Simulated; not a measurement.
# TbYb, a composed functional: a self-consistent calculation at fixed positions

Program: an electronic-structure code (development build), plane waves with its own PAW datasets. The cell is a known structure type with other elements put in, at an estimated volume. It was generated, and needn't be a real material.

## Input

Lengths are in Å, energies in eV and positions fractional. Keys for the starting density, mixing and convergence are left out.

```yaml
crystal:
  lattice:
    - [3.972558, 0.0, 0.0]
    - [0.0, 3.972558, 0.0]
    - [0.0, 0.0, 3.972558]
  atoms:
    - { symbol: Tb, position: [0.0, 0.0, 0.0] }
    - { symbol: Yb, position: [0.5, 0.5, 0.5] }
kpoints:
  mp_grid: { grid: [5, 5, 5], shift: [0.5, 0.5, 0.5] }
magnetization:
  spin_polarized: false
scf:
  occupations: { method: fermi_dirac }
  lower_state_search: "off"
hamiltonian:
  pseudopotentials: { kind: paw }
  xc:
    exchange: { pbe: { weight: 1.0, kappa: 0.493, mu: 0.1812 } }
    correlation: lda
basis:
  ecutwfc: 420
```

## Result

- Free energy: -23773.3352 eV per cell, -11886.6676 eV per atom (its zero depends on the PAW datasets)
- Energy extrapolated to zero smearing: -23772.8889 eV per cell
- Valence electrons: 43
- k-points at the start of the run: 10
- Spin: not polarised

Electrons near each atom are the smooth valence density's integral over a sphere (radii in Å: Tb 1.40, Yb 1.40). The spheres may overlap, only waves up to 11 Å⁻¹ are summed, and the values aren't ionic charges.

| Atom | Electrons |
|---|---|
| Tb 1 | 16.93 |
| Yb 2 | 22.11 |

Long-wave Fourier components of the smooth valence density, as its integral over the cell times exp(-iG·r), in electrons:

| h k l | d, Å | Re | Im |
|---|---|---|---|
| 0 0 1 | 3.973 | -4.94 | 0.00 |
| 0 1 0 | 3.973 | -4.94 | 0.00 |
| 1 0 0 | 3.973 | -4.94 | 0.00 |
| 0 1 1 | 2.809 | 26.9 | 0.00 |
| 0 1 -1 | 2.809 | 26.9 | 0.00 |
| 1 0 1 | 2.809 | 26.9 | 0.00 |
| 1 0 -1 | 2.809 | 26.9 | 0.00 |
| 1 1 0 | 2.809 | 26.9 | 0.00 |
| 1 -1 0 | 2.809 | 26.9 | 0.00 |
| 1 1 1 | 2.294 | -4.41 | 0.00 |
| 1 1 -1 | 2.294 | -4.41 | 0.00 |
| 1 -1 1 | 2.294 | -4.41 | 0.00 |
| 1 -1 -1 | 2.294 | -4.41 | 0.00 |
| 0 0 2 | 1.986 | 19.7 | 0.00 |

This state isn't known to be the ground state.
